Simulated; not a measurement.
# H8F2N2, a composed functional: a self-consistent calculation at fixed positions

Program: an electronic-structure code (development build), plane waves with its own PAW datasets. The cell is a slab in vacuum. It was generated, and needn't be a real material.

## Input

Lengths are in Å, energies in eV and positions fractional. Keys for the starting density, mixing and convergence are left out.

```yaml
crystal:
  lattice:
    - [4.558653, 0.0, 0.0]
    - [0.106432, -7.368507, 0.0]
    - [0.0, 0.0, 16.129095]
  atoms:
    - { symbol: H, position: [0.591662, 0.423018, 0.068931] }
    - { symbol: H, position: [0.312537, 0.916301, 0.181576] }
    - { symbol: H, position: [0.796005, 0.420147, 0.159841] }
    - { symbol: H, position: [0.592158, 0.926012, 0.031304] }
    - { symbol: H, position: [0.413361, 0.425931, 0.154861] }
    - { symbol: H, position: [0.926088, 0.938987, 0.182162] }
    - { symbol: H, position: [0.598171, 0.224107, 0.128584] }
    - { symbol: H, position: [0.12269, 0.710473, 0.207484] }
    - { symbol: F, position: [0.61148, 0.991014, 0.131282] }
    - { symbol: F, position: [0.102218, 0.505391, 0.215024] }
    - { symbol: "N", position: [0.596871, 0.380361, 0.132067] }
    - { symbol: "N", position: [0.097564, 0.875169, 0.211839] }
kpoints:
  mp_grid: { grid: [4, 3, 1], shift: [0.5, 0.0, 0.0] }
magnetization:
  spin_polarized: false
scf:
  occupations: { method: fermi_dirac }
  lower_state_search: "off"
hamiltonian:
  pseudopotentials: { kind: paw }
  xc: { exchange: { rpw86: 0.17, b88: 0.83 }, correlation: lyp }
basis:
  ecutwfc: 420
```

## Result

- Free energy: -2520.7160 eV per cell, -210.0597 eV per atom (its zero depends on the PAW datasets)
- Energy extrapolated to zero smearing: -2520.6100 eV per cell
- Valence electrons: 32
- k-points at the start of the run: 6
- Spin: not polarised

Electrons near each atom are the smooth valence density's integral over a sphere (radii in Å: H 0.66, F 0.96, N 1.02). The spheres may overlap, only waves up to 11 Å⁻¹ are summed, and the values aren't ionic charges.

| Atom | Electrons |
|---|---|
| H 1 | 0.87 |
| H 2 | 0.77 |
| H 3 | 0.86 |
| H 4 | 0.40 |
| H 5 | 1.04 |
| H 6 | 0.95 |
| H 7 | 0.73 |
| H 8 | 0.67 |
| F 9 | 6.57 |
| F 10 | 6.64 |
| N 11 | 5.54 |
| N 12 | 5.08 |

Long-wave Fourier components of the smooth valence density, as its integral over the cell times exp(-iG·r), in electrons:

| h k l | d, Å | Re | Im |
|---|---|---|---|
| 0 0 1 | 16.129 | 15.2 | -26.1 |
| 0 0 2 | 8.065 | -12.9 | -21.8 |
| 0 1 0 | 7.369 | -0.11 | 0.81 |
| 0 1 1 | 6.702 | 3.17 | -0.33 |
| 0 1 -1 | 6.702 | 0.03 | -2.55 |
| 0 1 2 | 5.440 | 1.31 | -5.03 |
| 0 1 -2 | 5.440 | 4.75 | -1.93 |
| 0 0 3 | 5.376 | -19.0 | 0.94 |
| 1 0 0 | 4.558 | -0.83 | 0.76 |
| 1 0 1 | 4.386 | -6.48 | 1.73 |
| 1 0 -1 | 4.386 | -3.65 | 5.92 |
| 0 1 3 | 4.343 | -5.39 | -4.09 |
| 0 1 -3 | 4.343 | 5.13 | 4.35 |
| 0 0 4 | 4.032 | -4.93 | 11.5 |

This state isn't known to be the ground state.
